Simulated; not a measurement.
# La2Co4, a composed functional: a self-consistent calculation at fixed positions

Program: an electronic-structure code (development build), plane waves with its own PAW datasets. The cell is a known structure type with other elements put in, then strained and with its atoms displaced. It was generated, and needn't be a real material.

## Input

Lengths are in Å, energies in eV and positions fractional. Keys for the starting density, mixing and convergence are left out.

```yaml
crystal:
  lattice:
    - [-0.012145, 3.737602, 3.785975]
    - [3.786394, -0.061546, 3.835376]
    - [3.75126, 3.751869, -0.026412]
  atoms:
    - { symbol: La, position: [0.985837, 0.015945, 0.9991] }
    - { symbol: La, position: [0.234642, 0.281555, 0.243713] }
    - { symbol: Co, position: [0.644643, 0.624948, 0.612807] }
    - { symbol: Co, position: [0.090519, 0.634109, 0.653288] }
    - { symbol: Co, position: [0.613727, 0.662203, 0.104942] }
    - { symbol: Co, position: [0.623031, 0.126734, 0.632395] }
kpoints:
  mp_grid: { grid: [3, 2, 3], shift: [0, 0, 0] }
magnetization:
  spin_polarized: false
scf:
  occupations: { method: fermi_dirac }
hamiltonian:
  pseudopotentials: { kind: paw }
  xc:
    exchange: pbe
    correlation: pbe
    exx: { coeff: 0.28, omega: 0.213 }
basis:
  ecutwfc: 420
```

## Result

The hybrid ran on the mesh above. Its free energy and density were then corrected to a 4×4×4 mesh, by adding the change that a PBE run showed between the two meshes.

- Free energy: -33001.2740 eV per cell, -5500.2123 eV per atom (its zero depends on the PAW datasets)
- Valence electrons: 90
- k-points at the start of the run: 10
- Spin: not polarised

Electrons near each atom are the smooth valence density's integral over a sphere (radii in Å: La 1.40, Co 1.39). The spheres may overlap, only waves up to 11 Å⁻¹ are summed, and the values aren't ionic charges.

| Atom | Electrons |
|---|---|
| La 1 | 8.38 |
| La 2 | 8.36 |
| Co 3 | 16.59 |
| Co 4 | 16.60 |
| Co 5 | 16.59 |
| Co 6 | 16.59 |

Long-wave Fourier components of the smooth valence density, as its integral over the cell times exp(-iG·r), in electrons:

| h k l | d, Å | Re | Im |
|---|---|---|---|
| 0 1 0 | 4.434 | -12.4 | 16.3 |
| 0 0 1 | 4.379 | -11.0 | 17.0 |
| 1 0 0 | 4.358 | -11.1 | 17.7 |
| 1 1 1 | 4.339 | -14.4 | -13.7 |
| 1 1 0 | 3.823 | -6.28 | 0.61 |
| 1 0 1 | 3.775 | -4.41 | -0.51 |
| 0 1 1 | 3.775 | 0.19 | 0.67 |
| 0 1 -1 | 2.713 | 6.97 | 3.23 |
| 1 2 1 | 2.694 | 5.84 | -4.04 |
| 1 -1 0 | 2.686 | 5.90 | 0.10 |
| 1 0 -1 | 2.678 | 6.94 | -5.14 |
| 2 1 1 | 2.660 | 6.58 | 0.04 |
| 1 1 2 | 2.653 | 5.99 | -4.88 |
| 1 2 0 | 2.319 | 22.3 | 11.8 |

This state isn't known to be the ground state.
